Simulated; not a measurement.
# Y2Ag2Br4, r2SCAN: a self-consistent calculation at fixed positions

Program: an electronic-structure code (development build), plane waves with its own PAW datasets. The cell is a known structure type with other elements put in, then strained and with its atoms displaced. It was generated, and needn't be a real material.

## Input

Lengths are in Å, energies in eV and positions fractional. Keys for the starting density, mixing and convergence are left out.

```yaml
crystal:
  lattice:
    - [4.209651, 0.052519, -0.085344]
    - [-2.059343, 3.699563, 0.03102]
    - [-0.30187, -0.047589, 14.704438]
  atoms:
    - { symbol: "Y", position: [0.938618, 0.00568, 0.017203] }
    - { symbol: "Y", position: [0.998894, 0.943001, 0.519859] }
    - { symbol: Ag, position: [0.379516, 0.702552, 0.25392] }
    - { symbol: Ag, position: [0.681941, 0.339909, 0.76163] }
    - { symbol: Br, position: [0.329183, 0.581765, 0.097559] }
    - { symbol: Br, position: [0.698682, 0.333441, 0.573496] }
    - { symbol: Br, position: [0.384864, 0.764549, 0.424343] }
    - { symbol: Br, position: [0.594115, 0.341974, 0.919793] }
kpoints:
  mp_grid: { grid: [5, 5, 2], shift: [0.5, 0.0, 0.0] }
magnetization:
  spin_polarized: false
scf:
  occupations: { method: fermi_dirac, width: 0.0575 }
  lower_state_search: "off"
hamiltonian:
  pseudopotentials: { kind: paw }
  xc: r2scan
basis:
  ecutwfc: 500
```

## Result

- Free energy: -34100.4111 eV per cell, -4262.5514 eV per atom (its zero depends on the PAW datasets)
- Energy extrapolated to zero smearing: -34100.3750 eV per cell
- Valence electrons: 88
- k-points at the start of the run: 26
- Spin: not polarised

Electrons near each atom are the smooth valence density's integral over a sphere (radii in Å: Y 1.40, Ag 1.40, Br 1.40). The spheres may overlap, only waves up to 11 Å⁻¹ are summed, and the values aren't ionic charges.

| Atom | Electrons |
|---|---|
| Y 1 | 9.07 |
| Y 2 | 9.25 |
| Ag 3 | 18.09 |
| Ag 4 | 18.00 |
| Br 5 | 6.47 |
| Br 6 | 6.46 |
| Br 7 | 6.35 |
| Br 8 | 6.34 |

Long-wave Fourier components of the smooth valence density, as its integral over the cell times exp(-iG·r), in electrons:

| h k l | d, Å | Re | Im |
|---|---|---|---|
| 0 0 1 | 14.695 | 0.30 | -0.56 |
| 0 0 2 | 7.348 | -4.57 | -1.37 |
| 0 0 3 | 4.898 | -4.84 | 0.82 |
| 0 1 0 | 3.725 | -6.53 | 2.83 |
| 1 0 0 | 3.702 | -13.2 | 5.57 |
| 0 0 4 | 3.674 | 33.0 | -10.4 |
| 1 -1 0 | 3.625 | -7.70 | 0.97 |
| 1 0 -1 | 3.623 | 26.7 | -3.30 |
| 0 1 -1 | 3.616 | -34.1 | -1.96 |
| 0 1 1 | 3.606 | 27.7 | -8.84 |
| 1 0 1 | 3.557 | -28.9 | 6.46 |
| 1 -1 -1 | 3.546 | -27.1 | 4.72 |
| 1 -1 1 | 3.493 | 34.6 | 2.37 |
| 1 0 -2 | 3.358 | 23.1 | 6.07 |

This state isn't known to be the ground state.
